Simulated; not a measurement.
# Lu2Si2Au2Cu2Hg4Ti2, PBE: a self-consistent calculation at fixed positions

Program: an electronic-structure code (development build), plane waves with its own PAW datasets. The cell is a stack of two films. It was generated, and needn't be a real material.

## Input

Lengths are in Å, energies in eV and positions fractional. Keys for the starting density, mixing and convergence are left out.

```yaml
crystal:
  lattice:
    - [4.34541, -0.020793, -0.015379]
    - [2.190712, -3.796481, 0.000203]
    - [-0.054677, -0.032403, 15.518201]
  atoms:
    - { symbol: Lu, position: [0.25368, 0.780421, 0.40099] }
    - { symbol: Lu, position: [0.189744, 0.8226, 0.17328] }
    - { symbol: Si, position: [0.554058, 0.16984, 0.09443] }
    - { symbol: Si, position: [0.502663, 0.174578, 0.271133] }
    - { symbol: Au, position: [0.872879, 0.453502, 0.046143] }
    - { symbol: Au, position: [0.889145, 0.469705, 0.314362] }
    - { symbol: Cu, position: [0.093042, 0.423236, 0.532112] }
    - { symbol: Cu, position: [0.412903, 0.755604, 0.750521] }
    - { symbol: Hg, position: [0.441112, 0.754812, 0.576202] }
    - { symbol: Hg, position: [0.748754, 0.099937, 0.815947] }
    - { symbol: Hg, position: [0.772045, 0.096358, 0.629018] }
    - { symbol: Hg, position: [0.059199, 0.438007, 0.872311] }
    - { symbol: Ti, position: [0.097392, 0.408118, 0.693283] }
    - { symbol: Ti, position: [0.403303, 0.756138, 0.935638] }
kpoints:
  mp_grid: { grid: [5, 5, 2], shift: [0.5, 0.0, 0.5] }
magnetization:
  spin_polarized: false
scf:
  occupations: { method: fermi_dirac }
  lower_state_search: "off"
hamiltonian:
  pseudopotentials: { kind: paw }
  xc: pbe
basis:
  ecutwfc: 420
```

## Result

- Free energy: -130538.2314 eV per cell, -9324.1594 eV per atom (its zero depends on the PAW datasets)
- Energy extrapolated to zero smearing: -130538.1412 eV per cell
- Valence electrons: 238
- k-points at the start of the run: 25
- Spin: not polarised

Electrons near each atom are the smooth valence density's integral over a sphere (radii in Å: Lu 1.40, Si 1.40, Au 1.40, Cu 1.40, Hg 1.40, Ti 1.40). The spheres may overlap, only waves up to 11 Å⁻¹ are summed, and the values aren't ionic charges.

| Atom | Electrons |
|---|---|
| Lu 1 | 22.90 |
| Lu 2 | 22.96 |
| Si 3 | 3.47 |
| Si 4 | 3.45 |
| Au 5 | 18.05 |
| Au 6 | 18.06 |
| Cu 7 | 18.67 |
| Cu 8 | 18.72 |
| Hg 9 | 19.03 |
| Hg 10 | 18.89 |
| Hg 11 | 18.98 |
| Hg 12 | 19.04 |
| Ti 13 | 11.04 |
| Ti 14 | 10.83 |

Long-wave Fourier components of the smooth valence density, as its integral over the cell times exp(-iG·r), in electrons:

| h k l | d, Å | Re | Im |
|---|---|---|---|
| 0 0 1 | 15.518 | -16.4 | 29.0 |
| 0 0 2 | 7.759 | -10.8 | -3.96 |
| 0 0 3 | 5.173 | -9.49 | 5.92 |
| 0 0 4 | 3.880 | -25.1 | -21.9 |
| 0 1 0 | 3.786 | -22.7 | 30.9 |
| 1 1 0 | 3.784 | 18.5 | -35.8 |
| 1 0 0 | 3.753 | 25.0 | -25.9 |
| 0 1 1 | 3.682 | 15.6 | -2.46 |
| 1 1 -1 | 3.680 | 6.23 | 9.49 |
| 0 1 -1 | 3.675 | -20.2 | -15.4 |
| 1 1 1 | 3.673 | -14.6 | -14.4 |
| 1 0 -1 | 3.655 | 22.3 | 34.4 |
| 1 0 1 | 3.641 | -10.9 | -1.61 |
| 0 1 2 | 3.408 | -22.3 | -15.9 |

This state isn't known to be the ground state.
